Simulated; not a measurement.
# Cu4O6Rb4, PBE: a self-consistent calculation at fixed positions

Program: an electronic-structure code (development build), plane waves with its own PAW datasets. The cell is a known structure type with other elements put in, then strained and with its atoms displaced. It was generated, and needn't be a real material.

## Input

Lengths are in Å, energies in eV and positions fractional. Keys for the starting density, mixing and convergence are left out.

```yaml
crystal:
  lattice:
    - [-0.029333, 7.012292, 0.031797]
    - [6.918857, -0.029333, -0.034891]
    - [3.476438, 3.462612, -6.297353]
  atoms:
    - { symbol: Cu, position: [0.505759, 0.500999, 0.99864] }
    - { symbol: Cu, position: [0.500649, 0.003691, 0.495115] }
    - { symbol: Cu, position: [0.998068, 0.497412, 0.999498] }
    - { symbol: Cu, position: [0.500748, 0.502223, 0.499748] }
    - { symbol: O, position: [0.388063, 0.138766, 0.721469] }
    - { symbol: O, position: [0.145727, 0.392283, 0.211361] }
    - { symbol: O, position: [0.597197, 0.854927, 0.29206] }
    - { symbol: O, position: [0.848738, 0.608936, 0.789977] }
    - { symbol: Rb, position: [0.003628, 0.001724, 0.998159] }
    - { symbol: Rb, position: [0.001975, 0.504747, 0.494242] }
    - { symbol: Rb, position: [0.495002, 0.998898, 0.005861] }
    - { symbol: Rb, position: [0.99794, 0.997751, 0.504521] }
    - { symbol: O, position: [0.627922, 0.372122, 0.2439] }
    - { symbol: O, position: [0.370131, 0.624687, 0.756657] }
kpoints:
  mp_grid: { grid: [3, 3, 3], shift: [0.5, 0.0, 0.5] }
magnetization:
  spin_polarized: false
scf:
  occupations: { method: fermi_dirac }
  lower_state_search: "off"
hamiltonian:
  pseudopotentials: { kind: paw }
  xc: pbe
basis:
  ecutwfc: 420
```

## Result

- Free energy: -42964.6300 eV per cell, -3068.9021 eV per atom (its zero depends on the PAW datasets)
- Energy extrapolated to zero smearing: -42964.4948 eV per cell
- Valence electrons: 148
- k-points at the start of the run: 14
- Spin: not polarised

Electrons near each atom are the smooth valence density's integral over a sphere (radii in Å: Cu 1.40, O 0.95, Rb 1.40). The spheres may overlap, only waves up to 11 Å⁻¹ are summed, and the values aren't ionic charges.

| Atom | Electrons |
|---|---|
| Cu 1 | 18.05 |
| Cu 2 | 18.02 |
| Cu 3 | 18.01 |
| Cu 4 | 18.01 |
| O 5 | 5.49 |
| O 6 | 5.48 |
| O 7 | 5.50 |
| O 8 | 5.50 |
| Rb 9 | 7.51 |
| Rb 10 | 7.52 |
| Rb 11 | 7.54 |
| Rb 12 | 7.54 |
| O 13 | 5.36 |
| O 14 | 5.34 |

Long-wave Fourier components of the smooth valence density, as its integral over the cell times exp(-iG·r), in electrons:

| h k l | d, Å | Re | Im |
|---|---|---|---|
| 0 0 1 | 6.295 | 0.76 | -0.50 |
| 1 0 0 | 6.150 | -31.2 | 0.25 |
| 1 0 1 | 6.103 | 30.6 | 1.02 |
| 0 1 1 | 6.089 | -31.5 | -0.94 |
| 0 1 0 | 6.038 | -30.8 | 0.04 |
| 1 -1 0 | 4.946 | -0.12 | -0.96 |
| 1 1 1 | 4.904 | 0.15 | -0.94 |
| 1 -1 -1 | 3.915 | -10.2 | -2.48 |
| 1 1 2 | 3.870 | 10.4 | -2.20 |
| 1 1 0 | 3.867 | -10.2 | -1.64 |
| 1 -1 1 | 3.864 | 10.4 | 0.88 |
| 1 0 -1 | 3.616 | 18.3 | -0.51 |
| 0 1 2 | 3.604 | -19.5 | 0.11 |
| 1 0 2 | 3.587 | -17.8 | -0.23 |

This state isn't known to be the ground state.
